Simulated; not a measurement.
# Co10Th2, PBE: a self-consistent calculation at fixed positions

Program: an electronic-structure code (development build), plane waves with its own PAW datasets. The cell is disordered. It was generated, and needn't be a real material.

## Input

Lengths are in Å, energies in eV and positions fractional. Keys for the starting density, mixing and convergence are left out.

```yaml
crystal:
  lattice:
    - [6.636268, -0.406054, 1.803447]
    - [0.763402, 4.698039, -0.491148]
    - [1.028069, -0.39897, 5.929428]
  atoms:
    - { symbol: Co, position: [0.924358, 0.705985, 0.811994] }
    - { symbol: Co, position: [0.626418, 0.029933, 0.063288] }
    - { symbol: Co, position: [0.294499, 0.832473, 0.735389] }
    - { symbol: Co, position: [0.578674, 0.6188, 0.779722] }
    - { symbol: Co, position: [0.528328, 0.31855, 0.443121] }
    - { symbol: Co, position: [0.661575, 0.49983, 0.085404] }
    - { symbol: Co, position: [0.362439, 0.82374, 0.334844] }
    - { symbol: Co, position: [0.566811, 0.080731, 0.729985] }
    - { symbol: Co, position: [0.043704, 0.086387, 0.640952] }
    - { symbol: Co, position: [0.231767, 0.363622, 0.372784] }
    - { symbol: Th, position: [0.172996, 0.384595, 0.958346] }
    - { symbol: Th, position: [0.905199, 0.963269, 0.282292] }
kpoints:
  mp_grid: { grid: [3, 4, 4], shift: [0.5, 0.0, 0.0] }
magnetization:
  spin_polarized: false
scf:
  occupations: { method: fermi_dirac }
  lower_state_search: "off"
hamiltonian:
  pseudopotentials: { kind: paw }
  xc: pbe
basis:
  ecutwfc: 420
```

## Result

- Free energy: -77723.5567 eV per cell, -6476.9631 eV per atom (its zero depends on the PAW datasets)
- Energy extrapolated to zero smearing: -77723.1423 eV per cell
- Valence electrons: 194
- k-points at the start of the run: 26
- Spin: not polarised

Electrons near each atom are the smooth valence density's integral over a sphere (radii in Å: Co 1.39, Th 1.40). The spheres may overlap, only waves up to 11 Å⁻¹ are summed, and the values aren't ionic charges.

| Atom | Electrons |
|---|---|
| Co 1 | 17.02 |
| Co 2 | 17.20 |
| Co 3 | 17.21 |
| Co 4 | 16.94 |
| Co 5 | 17.06 |
| Co 6 | 17.03 |
| Co 7 | 16.90 |
| Co 8 | 17.18 |
| Co 9 | 17.01 |
| Co 10 | 16.82 |
| Th 11 | 8.97 |
| Th 12 | 8.79 |

Long-wave Fourier components of the smooth valence density, as its integral over the cell times exp(-iG·r), in electrons:

| h k l | d, Å | Re | Im |
|---|---|---|---|
| 1 0 0 | 6.170 | -35.0 | -1.50 |
| 1 0 1 | 5.390 | -5.70 | 42.5 |
| 0 0 1 | 5.363 | -3.60 | 22.4 |
| 0 1 0 | 4.690 | 10.2 | 4.97 |
| 1 1 0 | 4.021 | 5.96 | 0.86 |
| 0 1 -1 | 3.909 | 12.3 | 4.77 |
| 1 -1 1 | 3.653 | 5.01 | -2.14 |
| 1 -1 0 | 3.501 | 3.54 | -7.61 |
| 1 1 1 | 3.434 | -6.23 | -0.91 |
| 2 0 1 | 3.398 | -2.17 | 7.87 |
| 1 0 -1 | 3.378 | 4.25 | 23.7 |
| 0 1 1 | 3.244 | -28.2 | 30.7 |
| 2 0 0 | 3.085 | 13.8 | -28.3 |
| 1 1 -1 | 3.037 | -23.8 | -1.23 |

This state isn't known to be the ground state.
